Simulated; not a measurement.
# Gd3Ag3Ge3, BLYP: a self-consistent calculation at fixed positions

Program: an electronic-structure code (development build), plane waves with its own PAW datasets. The cell matches entry 1509361 of the Crystallography Open Database, at 1.050 times its volume per atom.

## Input

Lengths are in Å, energies in eV and positions fractional. Keys for the starting density, mixing and convergence are left out.

```yaml
crystal:
  lattice:
    - [7.28262577, 0.0, 0.0]
    - [-3.64131289, 6.30694052, 0.0]
    - [0.0, 0.0, 4.30336977]
  atoms:
    - { symbol: Gd, position: [0.41674, 0.0, 0.0] }
    - { symbol: Gd, position: [0.58326, 0.58326, 0.0] }
    - { symbol: Gd, position: [0.0, 0.41674, 0.0] }
    - { symbol: Ag, position: [0.75131, 0.0, 0.5] }
    - { symbol: Ag, position: [0.24869, 0.24869, 0.5] }
    - { symbol: Ag, position: [0.0, 0.75131, 0.5] }
    - { symbol: Ge, position: [0.6667, 0.3333, 0.5] }
    - { symbol: Ge, position: [0.3333, 0.6667, 0.5] }
    - { symbol: Ge, position: [0.0, 0.0, 0.0] }
kpoints:
  mp_grid: { grid: [3, 3, 4], shift: [0.0, 0.0, 0.5] }
magnetization:
  spin_polarized: false
scf:
  occupations: { method: fermi_dirac, width: 0.0224 }
  lower_state_search: "off"
hamiltonian:
  pseudopotentials: { kind: paw }
  xc: blyp
basis:
  ecutwfc: 420
```

## Result

- Free energy: -63777.6972 eV per cell, -7086.4108 eV per atom (its zero depends on the PAW datasets)
- Energy extrapolated to zero smearing: -63777.6831 eV per cell
- Valence electrons: 153
- k-points at the start of the run: 8
- Spin: not polarised

Electrons near each atom are the smooth valence density's integral over a sphere (radii in Å: Gd 1.40, Ag 1.40, Ge 1.40). The spheres may overlap, only waves up to 11 Å⁻¹ are summed, and the values aren't ionic charges.

| Atom | Electrons |
|---|---|
| Gd 1 | 15.87 |
| Gd 2 | 15.87 |
| Gd 3 | 15.87 |
| Ag 4 | 18.07 |
| Ag 5 | 18.07 |
| Ag 6 | 18.07 |
| Ge 7 | 13.09 |
| Ge 8 | 13.09 |
| Ge 9 | 12.98 |

Long-wave Fourier components of the smooth valence density, as its integral over the cell times exp(-iG·r), in electrons:

| h k l | d, Å | Re | Im |
|---|---|---|---|
| 0 1 0 | 6.307 | 6.05 | 0.00 |
| 1 0 0 | 6.307 | 6.05 | 0.00 |
| 1 -1 0 | 6.307 | 6.03 | 0.00 |
| 0 0 1 | 4.303 | -17.5 | 0.00 |
| 1 1 0 | 3.641 | 3.35 | 5.62 |
| 1 -2 0 | 3.641 | 3.35 | 5.62 |
| 2 -1 0 | 3.641 | 3.35 | -5.62 |
| 0 1 1 | 3.555 | -1.80 | 0.00 |
| 0 1 -1 | 3.555 | -1.80 | 0.00 |
| 1 0 1 | 3.555 | -1.80 | 0.00 |
| 1 0 -1 | 3.555 | -1.80 | 0.00 |
| 1 -1 1 | 3.555 | -1.79 | 0.00 |
| 1 -1 -1 | 3.555 | -1.79 | 0.00 |
| 0 2 0 | 3.154 | 8.71 | 0.00 |

A later search on this cell and these settings reached a state 3.8 meV per atom lower, so the state above isn't the ground state.
